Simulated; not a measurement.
# Ge2Ag2Gd2, PBE: a self-consistent calculation at fixed positions

Program: an electronic-structure code (development build), plane waves with its own PAW datasets. The cell is a known structure type with other elements put in, then strained and with its atoms displaced. It was generated, and needn't be a real material.

## Input

Lengths are in Å, energies in eV and positions fractional. Keys for the starting density, mixing and convergence are left out.

```yaml
crystal:
  lattice:
    - [2.230773, 3.866142, 0.000612]
    - [-2.230314, 3.865878, 0.00034]
    - [0.000471, 0.000952, 7.730982]
  atoms:
    - { symbol: Ge, position: [0.328985, 0.310651, 0.45459] }
    - { symbol: Ge, position: [0.646292, 0.702523, 0.950781] }
    - { symbol: Ag, position: [0.334593, 0.341165, 0.008998] }
    - { symbol: Ag, position: [0.695797, 0.647668, 0.497122] }
    - { symbol: Gd, position: [0.000135, 0.001953, 0.23314] }
    - { symbol: Gd, position: [0.006436, 0.018191, 0.756364] }
kpoints:
  mp_grid: { grid: [5, 5, 3], shift: [0.0, 0.0, 0.0] }
magnetization:
  spin_polarized: false
scf:
  occupations: { method: fermi_dirac }
  lower_state_search: "off"
hamiltonian:
  pseudopotentials: { kind: paw }
  xc: pbe
basis:
  ecutwfc: 420
```

## Result

- Free energy: -42424.6812 eV per cell, -7070.7802 eV per atom (its zero depends on the PAW datasets)
- Energy extrapolated to zero smearing: -42423.8176 eV per cell
- Valence electrons: 102
- k-points at the start of the run: 38
- Spin: not polarised

Electrons near each atom are the smooth valence density's integral over a sphere (radii in Å: Ge 1.40, Ag 1.40, Gd 1.40). The spheres may overlap, only waves up to 11 Å⁻¹ are summed, and the values aren't ionic charges.

| Atom | Electrons |
|---|---|
| Ge 1 | 13.01 |
| Ge 2 | 13.07 |
| Ag 3 | 18.25 |
| Ag 4 | 18.22 |
| Gd 5 | 15.82 |
| Gd 6 | 15.81 |

Long-wave Fourier components of the smooth valence density, as its integral over the cell times exp(-iG·r), in electrons:

| h k l | d, Å | Re | Im |
|---|---|---|---|
| 0 0 1 | 7.731 | 2.26 | -0.94 |
| 1 1 0 | 3.866 | -3.15 | -1.73 |
| 0 0 2 | 3.865 | 22.5 | 9.63 |
| 1 0 0 | 3.864 | 0.91 | -0.26 |
| 0 1 0 | 3.864 | 1.03 | -1.87 |
| 1 1 1 | 3.458 | 10.8 | 8.38 |
| 1 1 -1 | 3.457 | -3.26 | 7.51 |
| 1 0 1 | 3.457 | -7.07 | -8.24 |
| 0 1 1 | 3.456 | -1.76 | -3.17 |
| 0 1 -1 | 3.456 | 8.42 | -4.59 |
| 1 0 -1 | 3.456 | 3.19 | -8.22 |
| 1 1 2 | 2.734 | -37.8 | -5.03 |
| 1 0 2 | 2.733 | -38.4 | -5.74 |
| 1 1 -2 | 2.733 | -42.1 | 9.26 |

This state isn't known to be the ground state.
